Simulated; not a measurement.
# Br8Cd4, a composed functional: a self-consistent calculation at fixed positions

Program: an electronic-structure code (development build), plane waves with its own PAW datasets. The cell is a slab in vacuum. It was generated, and needn't be a real material.

## Input

Lengths are in Å, energies in eV and positions fractional. Keys for the starting density, mixing and convergence are left out.

```yaml
crystal:
  lattice:
    - [4.043171, 0.0, 0.0]
    - [2.121543, -3.425853, 0.0]
    - [0.0, 0.0, 37.49179]
  atoms:
    - { symbol: Br, position: [0.371104, 0.278158, 0.016484] }
    - { symbol: Br, position: [0.252476, 0.344347, 0.349376] }
    - { symbol: Br, position: [0.693236, 0.633934, 0.184175] }
    - { symbol: Br, position: [0.580038, 0.747003, 0.523853] }
    - { symbol: Cd, position: [0.288016, 0.32607, 0.13841] }
    - { symbol: Cd, position: [0.245889, 0.451721, 0.472297] }
    - { symbol: Cd, position: [0.540298, 0.761759, 0.312612] }
    - { symbol: Cd, position: [0.57947, 0.717912, 0.650883] }
    - { symbol: Br, position: [0.943556, 0.017617, 0.105553] }
    - { symbol: Br, position: [0.931291, 0.099587, 0.437987] }
    - { symbol: Br, position: [0.92712, 0.06323, 0.275906] }
    - { symbol: Br, position: [0.906227, 0.095376, 0.606032] }
kpoints:
  mp_grid: { grid: [5, 5, 1], shift: [0.0, 0.0, 0.0] }
magnetization:
  spin_polarized: false
scf:
  occupations: { method: fermi_dirac }
  lower_state_search: "off"
hamiltonian:
  pseudopotentials: { kind: paw }
  xc:
    exchange: { pbe: { weight: 1.0, kappa: 1.093, mu: 0.1155 } }
    correlation: lyp
basis:
  ecutwfc: 420
```

## Result

- Free energy: -54478.9463 eV per cell, -4539.9122 eV per atom (its zero depends on the PAW datasets)
- Energy extrapolated to zero smearing: -54478.8423 eV per cell
- Valence electrons: 136
- k-points at the start of the run: 13
- Spin: not polarised

Electrons near each atom are the smooth valence density's integral over a sphere (radii in Å: Br 1.40, Cd 1.40). The spheres may overlap, only waves up to 11 Å⁻¹ are summed, and the values aren't ionic charges.

| Atom | Electrons |
|---|---|
| Br 1 | 5.71 |
| Br 2 | 6.19 |
| Br 3 | 6.05 |
| Br 4 | 5.99 |
| Cd 5 | 18.70 |
| Cd 6 | 18.61 |
| Cd 7 | 18.80 |
| Cd 8 | 18.52 |
| Br 9 | 6.15 |
| Br 10 | 6.13 |
| Br 11 | 6.14 |
| Br 12 | 6.00 |

Long-wave Fourier components of the smooth valence density, as its integral over the cell times exp(-iG·r), in electrons:

| h k l | d, Å | Re | Im |
|---|---|---|---|
| 0 0 1 | 37.492 | -34.8 | -42.1 |
| 0 0 2 | 18.746 | 3.15 | -25.7 |
| 0 0 3 | 12.497 | 3.90 | -5.54 |
| 0 0 4 | 9.373 | -19.1 | 3.87 |
| 0 0 5 | 7.498 | -32.1 | -7.85 |
| 0 0 6 | 6.249 | 48.0 | 56.4 |
| 0 0 7 | 5.356 | 5.65 | -28.6 |
| 0 0 8 | 4.686 | 7.28 | -10.8 |
| 0 0 9 | 4.166 | 18.0 | -2.37 |
| 0 0 10 | 3.749 | -13.3 | -10.9 |
| 1 1 0 | 3.526 | -19.0 | -5.59 |
| 1 1 1 | 3.511 | 6.92 | 20.2 |
| 1 1 -1 | 3.511 | -9.87 | 1.75 |
| 1 1 2 | 3.466 | -0.81 | 32.4 |

This state isn't known to be the ground state.
